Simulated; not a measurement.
# F6I2Sn4, a composed functional: a self-consistent calculation at fixed positions

Program: an electronic-structure code (development build), plane waves with its own PAW datasets. The cell is strained, with displaced atoms. It was generated, and needn't be a real material.

## Input

Lengths are in Å, energies in eV and positions fractional. Keys for the starting density, mixing and convergence are left out.

```yaml
crystal:
  lattice:
    - [-0.002373, 4.269196, -0.159242]
    - [6.818509, -2.138263, 0.169308]
    - [-0.124082, 0.34027, -9.254167]
  atoms:
    - { symbol: F, position: [0.214529, 0.426582, 0.475467] }
    - { symbol: F, position: [0.774968, 0.595508, 0.950448] }
    - { symbol: F, position: [0.230503, 0.424032, 0.031033] }
    - { symbol: F, position: [0.788622, 0.586964, 0.53142] }
    - { symbol: I, position: [0.029133, 0.013607, 0.735941] }
    - { symbol: I, position: [0.965501, 0.967193, 0.249194] }
    - { symbol: F, position: [0.286853, 0.570164, 0.747596] }
    - { symbol: F, position: [0.698092, 0.412698, 0.243735] }
    - { symbol: Sn, position: [0.333814, 0.713381, 0.556336] }
    - { symbol: Sn, position: [0.659494, 0.266159, 0.053024] }
    - { symbol: Sn, position: [0.372295, 0.733593, 0.935129] }
    - { symbol: Sn, position: [0.626703, 0.28808, 0.433437] }
kpoints:
  mp_grid: { grid: [5, 3, 2], shift: [0.0, 0.0, 0.5] }
magnetization:
  spin_polarized: false
scf:
  occupations: { method: fermi_dirac }
  lower_state_search: "off"
hamiltonian:
  pseudopotentials: { kind: paw }
  xc: { exchange: r2scan, correlation: pbesol }
basis:
  ecutwfc: 500
```

## Result

- Free energy: -44139.2568 eV per cell, -3678.2714 eV per atom (its zero depends on the PAW datasets)
- Energy extrapolated to zero smearing: -44139.2568 eV per cell
- Valence electrons: 132
- k-points at the start of the run: 15
- Spin: not polarised

Electrons near each atom are the smooth valence density's integral over a sphere (radii in Å: F 0.96, I 1.40, Sn 1.40). The spheres may overlap, only waves up to 11 Å⁻¹ are summed, and the values aren't ionic charges.

| Atom | Electrons |
|---|---|
| F 1 | 6.80 |
| F 2 | 6.74 |
| F 3 | 6.74 |
| F 4 | 6.78 |
| I 5 | 15.12 |
| I 6 | 15.10 |
| F 7 | 6.80 |
| F 8 | 6.84 |
| Sn 9 | 12.18 |
| Sn 10 | 12.02 |
| Sn 11 | 12.05 |
| Sn 12 | 12.15 |

Long-wave Fourier components of the smooth valence density, as the integral over the cell of the density times exp(-iG·r), in electrons:

| h k l | d, Å | Re | Im |
|---|---|---|---|
| 0 0 1 | 9.233 | -1.24 | 1.18 |
| 0 1 0 | 6.816 | -12.9 | 2.48 |
| 0 1 -1 | 5.554 | 23.1 | 0.28 |
| 0 1 1 | 5.415 | -19.4 | -1.33 |
| 0 0 2 | 4.616 | 14.6 | -0.26 |
| 1 0 0 | 4.067 | 1.53 | -0.10 |
| 1 -1 0 | 4.066 | 3.84 | -0.91 |
| 0 1 -2 | 3.870 | -35.6 | 2.15 |
| 1 -1 1 | 3.834 | -17.2 | 2.49 |
| 1 0 1 | 3.811 | 19.7 | 4.07 |
| 0 1 2 | 3.776 | -37.4 | -2.94 |
| 1 0 -1 | 3.639 | -24.0 | 2.18 |
| 1 -1 -1 | 3.618 | 14.3 | 2.09 |
| 0 2 0 | 3.408 | 6.05 | 2.20 |

This state isn't known to be the ground state.
